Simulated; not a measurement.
# TlCs2F6As, a composed functional: a self-consistent calculation at fixed positions

Program: an electronic-structure code (development build), plane waves with its own PAW datasets. The cell is a known structure type with other elements put in, at an estimated volume. It was generated, and needn't be a real material.

## Input

Lengths are in Å, energies in eV and positions fractional. Keys for the starting density, mixing and convergence are left out.

```yaml
crystal:
  lattice:
    - [0.0, 4.726912, 4.726912]
    - [4.726912, 0.0, 4.726912]
    - [4.726912, 4.726912, 0.0]
  atoms:
    - { symbol: Tl, position: [0.5, 0.5, 0.5] }
    - { symbol: Cs, position: [0.25, 0.25, 0.25] }
    - { symbol: Cs, position: [0.75, 0.75, 0.75] }
    - { symbol: F, position: [0.77, 0.23, 0.23] }
    - { symbol: F, position: [0.23, 0.77, 0.23] }
    - { symbol: F, position: [0.23, 0.77, 0.77] }
    - { symbol: F, position: [0.77, 0.23, 0.77] }
    - { symbol: F, position: [0.23, 0.23, 0.77] }
    - { symbol: F, position: [0.77, 0.77, 0.23] }
    - { symbol: As, position: [0.0, 0.0, 0.0] }
kpoints:
  mp_grid: { grid: [4, 4, 4], shift: [0.0, 0.0, 0.0] }
magnetization:
  spin_polarized: false
scf:
  occupations: { method: fermi_dirac }
  lower_state_search: "off"
hamiltonian:
  pseudopotentials: { kind: paw }
  xc: { exchange: { b88: 0.49, slater: 0.51 }, correlation: lda }
basis:
  ecutwfc: 420
```

## Result

- Free energy: -32298.2045 eV per cell, -3229.8205 eV per atom (its zero depends on the PAW datasets)
- Energy extrapolated to zero smearing: -32298.2045 eV per cell
- Valence electrons: 88
- k-points at the start of the run: 8
- Spin: not polarised

Electrons near each atom are the smooth valence density's integral over a sphere (radii in Å: Tl 1.40, Cs 1.40, F 0.96, As 1.40). The spheres may overlap, only waves up to 11 Å⁻¹ are summed, and the values aren't ionic charges.

| Atom | Electrons |
|---|---|
| Tl 1 | 11.20 |
| Cs 2 | 6.69 |
| Cs 3 | 6.69 |
| F 4 | 6.64 |
| F 5 | 6.64 |
| F 6 | 6.64 |
| F 7 | 6.64 |
| F 8 | 6.64 |
| F 9 | 6.64 |
| As 10 | 13.53 |

Long-wave Fourier components of the smooth valence density, as its integral over the cell times exp(-iG·r), in electrons:

| h k l | d, Å | Re | Im |
|---|---|---|---|
| 0 0 1 | 5.458 | 7.24 | 0.00 |
| 0 1 0 | 5.458 | 7.24 | 0.00 |
| 1 0 0 | 5.458 | 7.24 | 0.00 |
| 1 1 1 | 5.458 | 7.24 | 0.00 |
| 0 1 1 | 4.727 | 24.1 | 0.00 |
| 1 0 1 | 4.727 | 24.1 | 0.00 |
| 1 1 0 | 4.727 | 24.1 | 0.00 |
| 0 1 -1 | 3.342 | 14.5 | 0.00 |
| 1 0 -1 | 3.342 | 14.5 | 0.00 |
| 1 1 2 | 3.342 | 14.5 | 0.00 |
| 1 2 1 | 3.342 | 14.5 | 0.00 |
| 1 -1 0 | 3.342 | 14.5 | 0.00 |
| 2 1 1 | 3.342 | 14.5 | 0.00 |
| 0 1 2 | 2.850 | 1.65 | 0.00 |

This state isn't known to be the ground state.
